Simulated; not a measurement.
# F2S2Er2, PBE: a self-consistent calculation at fixed positions

Program: an electronic-structure code (development build), plane waves with its own PAW datasets. The cell matches entry 1532174 of the Crystallography Open Database, at 1.047 times its volume per atom.

## Input

Lengths are in Å, energies in eV and positions fractional. Keys for the starting density, mixing and convergence are left out.

```yaml
crystal:
  lattice:
    - [3.803852, 0.0, 0.0]
    - [0.0, 3.803852, 0.0]
    - [0.0, 0.0, 6.91844]
  atoms:
    - { symbol: F, position: [0.75, 0.25, 0.0] }
    - { symbol: F, position: [0.25, 0.75, 0.0] }
    - { symbol: S, position: [0.25, 0.25, 0.6449] }
    - { symbol: S, position: [0.75, 0.75, 0.3551] }
    - { symbol: Er, position: [0.25, 0.25, 0.22864] }
    - { symbol: Er, position: [0.75, 0.75, 0.77136] }
kpoints:
  mp_grid: { grid: [5, 5, 3], shift: [0.0, 0.0, 0.0] }
magnetization:
  spin_polarized: false
scf:
  occupations: { method: fermi_dirac }
  lower_state_search: "off"
hamiltonian:
  pseudopotentials: { kind: paw }
  xc: pbe
basis:
  ecutwfc: 420
```

## Result

- Free energy: -27603.3695 eV per cell, -4600.5616 eV per atom (its zero depends on the PAW datasets)
- Energy extrapolated to zero smearing: -27602.7855 eV per cell
- Valence electrons: 70
- k-points at the start of the run: 12
- Spin: not polarised

Electrons near each atom are the smooth valence density's integral over a sphere (radii in Å: F 0.96, S 1.32, Er 1.40). The spheres may overlap, only waves up to 11 Å⁻¹ are summed, and the values aren't ionic charges.

| Atom | Electrons |
|---|---|
| F 1 | 6.72 |
| F 2 | 6.72 |
| S 3 | 5.34 |
| S 4 | 5.34 |
| Er 5 | 19.87 |
| Er 6 | 19.87 |

Long-wave Fourier components of the smooth valence density, as its integral over the cell times exp(-iG·r), in electrons:

| h k l | d, Å | Re | Im |
|---|---|---|---|
| 0 0 1 | 6.918 | 12.3 | 0.00 |
| 0 0 2 | 3.459 | -20.3 | 0.00 |
| 0 1 1 | 3.333 | -25.6 | 0.00 |
| 0 1 -1 | 3.333 | 25.6 | 0.00 |
| 1 0 1 | 3.333 | -25.6 | 0.00 |
| 1 0 -1 | 3.333 | 25.6 | 0.00 |
| 1 1 0 | 2.690 | -20.8 | 0.00 |
| 1 -1 0 | 2.690 | 20.8 | 0.00 |
| 0 1 2 | 2.559 | -10.5 | 0.00 |
| 0 1 -2 | 2.559 | 10.5 | 0.00 |
| 1 0 2 | 2.559 | -10.5 | 0.00 |
| 1 0 -2 | 2.559 | 10.5 | 0.00 |
| 1 1 1 | 2.507 | 8.63 | 0.00 |
| 1 1 -1 | 2.507 | 8.63 | 0.00 |

This state isn't known to be the ground state.
